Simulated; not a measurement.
# Pt7Sb4Pr3, a composed functional: a self-consistent calculation at fixed positions

Program: an electronic-structure code (development build), plane waves with its own PAW datasets. The cell is a known structure type with other elements put in, at an estimated volume. It was generated, and needn't be a real material.

## Input

Lengths are in Å, energies in eV and positions fractional. Keys for the starting density, mixing and convergence are left out.

```yaml
crystal:
  lattice:
    - [0.0, 4.315791, 0.0]
    - [8.28347, -2.157896, 0.0]
    - [-1.756045, 2.157896, -8.130098]
  atoms:
    - { symbol: Pt, position: [0.01438, 0.70719, 0.67843] }
    - { symbol: Pt, position: [0.98562, 0.29281, 0.32157] }
    - { symbol: Sb, position: [0.17082, 0.31664, 0.975] }
    - { symbol: Sb, position: [0.82918, 0.68336, 0.025] }
    - { symbol: Pt, position: [0.37646, 0.59916, 0.84624] }
    - { symbol: Pt, position: [0.62354, 0.40084, 0.15376] }
    - { symbol: Pr, position: [0.17458, 0.66246, 0.3133] }
    - { symbol: Pr, position: [0.82542, 0.33754, 0.6867] }
    - { symbol: Pt, position: [0.5, 0.5, 0.5] }
    - { symbol: Pr, position: [0.5, 0.0, 0.0] }
    - { symbol: Sb, position: [0.36204, 0.13328, 0.4092] }
    - { symbol: Sb, position: [0.63796, 0.86672, 0.5908] }
    - { symbol: Pt, position: [0.16957, 0.06637, 0.72723] }
    - { symbol: Pt, position: [0.83043, 0.93363, 0.27277] }
kpoints:
  mp_grid: { grid: [5, 3, 3], shift: [0.5, 0.5, 0.0] }
magnetization:
  spin_polarized: false
scf:
  occupations: { method: fermi_dirac }
  lower_state_search: standard
hamiltonian:
  pseudopotentials: { kind: paw }
  xc: { exchange: r2scan, correlation: pbesol }
basis:
  ecutwfc: 500
```

## Result

- Free energy: -134772.4641 eV per cell, -9626.6046 eV per atom (its zero depends on the PAW datasets)
- Energy extrapolated to zero smearing: -134771.9845 eV per cell
- Valence electrons: 225
- k-points at the start of the run: 23
- Spin: not polarised

Electrons near each atom are the smooth valence density's integral over a sphere (radii in Å: Pt 1.40, Sb 1.40, Pr 1.40). The spheres may overlap, only waves up to 11 Å⁻¹ are summed, and the values aren't ionic charges.

| Atom | Electrons |
|---|---|
| Pt 1 | 17.09 |
| Pt 2 | 17.09 |
| Sb 3 | 13.35 |
| Sb 4 | 13.35 |
| Pt 5 | 17.18 |
| Pt 6 | 17.18 |
| Pr 7 | 10.43 |
| Pr 8 | 10.43 |
| Pt 9 | 17.00 |
| Pr 10 | 10.34 |
| Sb 11 | 13.24 |
| Sb 12 | 13.24 |
| Pt 13 | 17.12 |
| Pt 14 | 17.12 |

Long-wave Fourier components of the smooth valence density, as its integral over the cell times exp(-iG·r), in electrons:

| h k l | d, Å | Re | Im |
|---|---|---|---|
| 0 0 1 | 8.130 | -10.5 | 0.00 |
| 0 1 0 | 8.097 | -15.5 | 0.00 |
| 0 1 -1 | 6.459 | 10.9 | 0.00 |
| 0 1 1 | 5.213 | -29.6 | 0.00 |
| 1 -1 1 | 4.093 | 2.92 | 0.00 |
| 1 0 0 | 4.093 | 2.93 | 0.00 |
| 0 0 2 | 4.065 | -12.3 | 0.00 |
| 0 2 0 | 4.048 | 1.08 | 0.00 |
| 1 -1 0 | 3.988 | 23.0 | 0.00 |
| 1 0 1 | 3.988 | 23.0 | 0.00 |
| 0 1 -2 | 3.986 | -27.7 | 0.00 |
| 0 2 -1 | 3.974 | -29.3 | 0.00 |
| 1 -1 2 | 3.396 | -19.9 | 0.00 |
| 1 0 -1 | 3.396 | -19.9 | 0.00 |

This state isn't known to be the ground state.
